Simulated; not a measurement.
# Na3O3C3N3, r2SCAN: a self-consistent calculation at fixed positions

Program: an electronic-structure code (development build), plane waves with its own PAW datasets. The cell is a slab in vacuum. It was generated, and needn't be a real material.

## Input

Lengths are in Å, energies in eV and positions fractional. Keys for the starting density, mixing and convergence are left out.

```yaml
crystal:
  lattice:
    - [3.709893, 0.0, 0.0]
    - [0.020315, 6.479735, 0.0]
    - [0.0, 0.0, 23.47842547]
  atoms:
    - { symbol: Na, position: [0.422999, 0.249534, 0.43438813] }
    - { symbol: Na, position: [0.90145, 0.944856, 0.53486056] }
    - { symbol: Na, position: [0.368791, 0.633574, 0.63570779] }
    - { symbol: O, position: [0.405275, 0.593212, 0.40121311] }
    - { symbol: O, position: [0.894728, 0.297092, 0.50439036] }
    - { symbol: O, position: [0.382504, 0.998704, 0.6029821] }
    - { symbol: C, position: [0.407222, 0.728151, 0.43311983] }
    - { symbol: C, position: [0.892161, 0.434063, 0.533199] }
    - { symbol: C, position: [0.407773, 0.126048, 0.6379655] }
    - { symbol: "N", position: [0.939147, 0.175168, 0.3620345] }
    - { symbol: "N", position: [0.408281, 0.877049, 0.46285296] }
    - { symbol: "N", position: [0.896594, 0.576894, 0.56826357] }
kpoints:
  mp_grid: { grid: [5, 3, 1], shift: [0.0, 0.0, 0.0] }
magnetization:
  spin_polarized: false
scf:
  occupations: { method: fermi_dirac }
  lower_state_search: "off"
hamiltonian:
  pseudopotentials: { kind: paw }
  xc: r2scan
efield:
  axis: 3
  dipole_correction: true
basis:
  ecutwfc: 500
```

## Result

- Free energy: -8073.4017 eV per cell, -672.7835 eV per atom (its zero depends on the PAW datasets)
- Energy extrapolated to zero smearing: -8073.1911 eV per cell
- Valence electrons: 72
- k-points at the start of the run: 8
- Spin: not polarised

Electrons near each atom are the smooth valence density's integral over a sphere (radii in Å: Na 1.40, O 0.95, C 1.06, N 1.02). The spheres may overlap, only waves up to 11 Å⁻¹ are summed, and the values aren't ionic charges.

| Atom | Electrons |
|---|---|
| Na 1 | 8.29 |
| Na 2 | 8.29 |
| Na 3 | 8.20 |
| O 4 | 6.09 |
| O 5 | 6.19 |
| O 6 | 6.03 |
| C 7 | 5.84 |
| C 8 | 5.86 |
| C 9 | 4.57 |
| N 10 | 4.12 |
| N 11 | 5.37 |
| N 12 | 5.27 |

Long-wave Fourier components of the smooth valence density, as the integral over the cell of the density times exp(-iG·r), in electrons:

| h k l | d, Å | Re | Im |
|---|---|---|---|
| 0 0 1 | 23.478 | -60.9 | 4.57 |
| 0 0 2 | 11.739 | 34.2 | -5.37 |
| 0 0 3 | 7.826 | -6.26 | 1.76 |
| 0 1 0 | 6.480 | 1.76 | -0.66 |
| 0 1 1 | 6.246 | -7.99 | 1.77 |
| 0 1 -1 | 6.246 | 4.14 | -0.12 |
| 0 0 4 | 5.870 | -10.3 | 3.43 |
| 0 1 2 | 5.673 | 11.0 | -3.75 |
| 0 1 -2 | 5.673 | -5.99 | 0.76 |
| 0 1 3 | 4.991 | -9.61 | 6.42 |
| 0 1 -3 | 4.991 | 2.82 | -0.74 |
| 0 0 5 | 4.696 | 12.1 | -6.13 |
| 0 1 4 | 4.350 | 5.63 | -8.30 |
| 0 1 -4 | 4.350 | 2.76 | -0.55 |

This state isn't known to be the ground state.
